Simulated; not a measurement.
# Re2S2Rh2, PBEsol with spin-orbit coupling: a self-consistent calculation at fixed positions

Program: an electronic-structure code (development build), plane waves with its own PAW datasets. The cell is a known structure type with other elements put in, at an estimated volume. It was generated, and needn't be a real material.

## Input

Lengths are in Å, energies in eV and positions fractional. Keys for the starting density, mixing and convergence are left out.

```yaml
crystal:
  lattice:
    - [3.63991843, 0.0, 0.0]
    - [0.0, 3.63991843, 0.0]
    - [0.0, 0.0, 6.46289242]
  atoms:
    - { symbol: Re, position: [0.75, 0.25, 0.0], spin: 2, spin_axis: [0.0, 0.0, 1.0] }
    - { symbol: Re, position: [0.25, 0.75, 0.0], spin: 2, spin_axis: [0.0, 0.0, 1.0] }
    - { symbol: S, position: [0.25, 0.25, 0.6487] }
    - { symbol: S, position: [0.75, 0.75, 0.3513] }
    - { symbol: Rh, position: [0.25, 0.25, 0.2296], spin: 1, spin_axis: [0.0, 0.0, 1.0] }
    - { symbol: Rh, position: [0.75, 0.75, 0.7704], spin: 1, spin_axis: [0.0, 0.0, 1.0] }
kpoints:
  mp_grid: { grid: [5, 5, 3], shift: [0.0, 0.0, 0.0] }
magnetization:
  noncollinear: true
  spin_orbit: true
scf:
  occupations: { method: fermi_dirac }
hamiltonian:
  pseudopotentials: { kind: paw_fr }
  xc: pbesol
basis:
  ecutwfc: 420
```

## Result

- Free energy: -35972.9113 eV per cell, -5995.4852 eV per atom (its zero depends on the PAW datasets)
- Energy extrapolated to zero smearing: -35972.8428 eV per cell
- Valence electrons: 76
- k-points at the start of the run: 12
- Spin: spinor wavefunctions, with every site's spin moment under 0.01 μB

Electrons near each atom are the smooth valence density's integral over a sphere (radii in Å: Re 1.40, S 1.32, Rh 1.40). The spheres may overlap, only waves up to 11 Å⁻¹ are summed, and the values aren't ionic charges.

| Atom | Electrons |
|---|---|
| Re 1 | 14.65 |
| Re 2 | 14.65 |
| S 3 | 5.26 |
| S 4 | 5.26 |
| Rh 5 | 17.10 |
| Rh 6 | 17.10 |

Long-wave Fourier components of the smooth valence density, as its integral over the cell times exp(-iG·r), in electrons:

| h k l | d, Å | Re | Im |
|---|---|---|---|
| 0 0 1 | 6.463 | 24.0 | 0.00 |
| 0 0 2 | 3.231 | -5.76 | 0.00 |
| 0 1 1 | 3.171 | -17.6 | 0.00 |
| 0 1 -1 | 3.171 | 17.6 | 0.00 |
| 1 0 1 | 3.171 | -17.6 | 0.00 |
| 1 0 -1 | 3.171 | 17.6 | 0.00 |
| 1 1 0 | 2.574 | -8.47 | 0.00 |
| 1 -1 0 | 2.574 | 8.47 | 0.00 |
| 0 1 2 | 2.417 | -7.71 | 0.00 |
| 0 1 -2 | 2.417 | 7.71 | 0.00 |
| 1 0 2 | 2.417 | -7.71 | 0.00 |
| 1 0 -2 | 2.417 | 7.71 | 0.00 |
| 1 1 1 | 2.391 | 11.9 | 0.00 |
| 1 1 -1 | 2.391 | 11.9 | 0.00 |

This state isn't known to be the ground state.
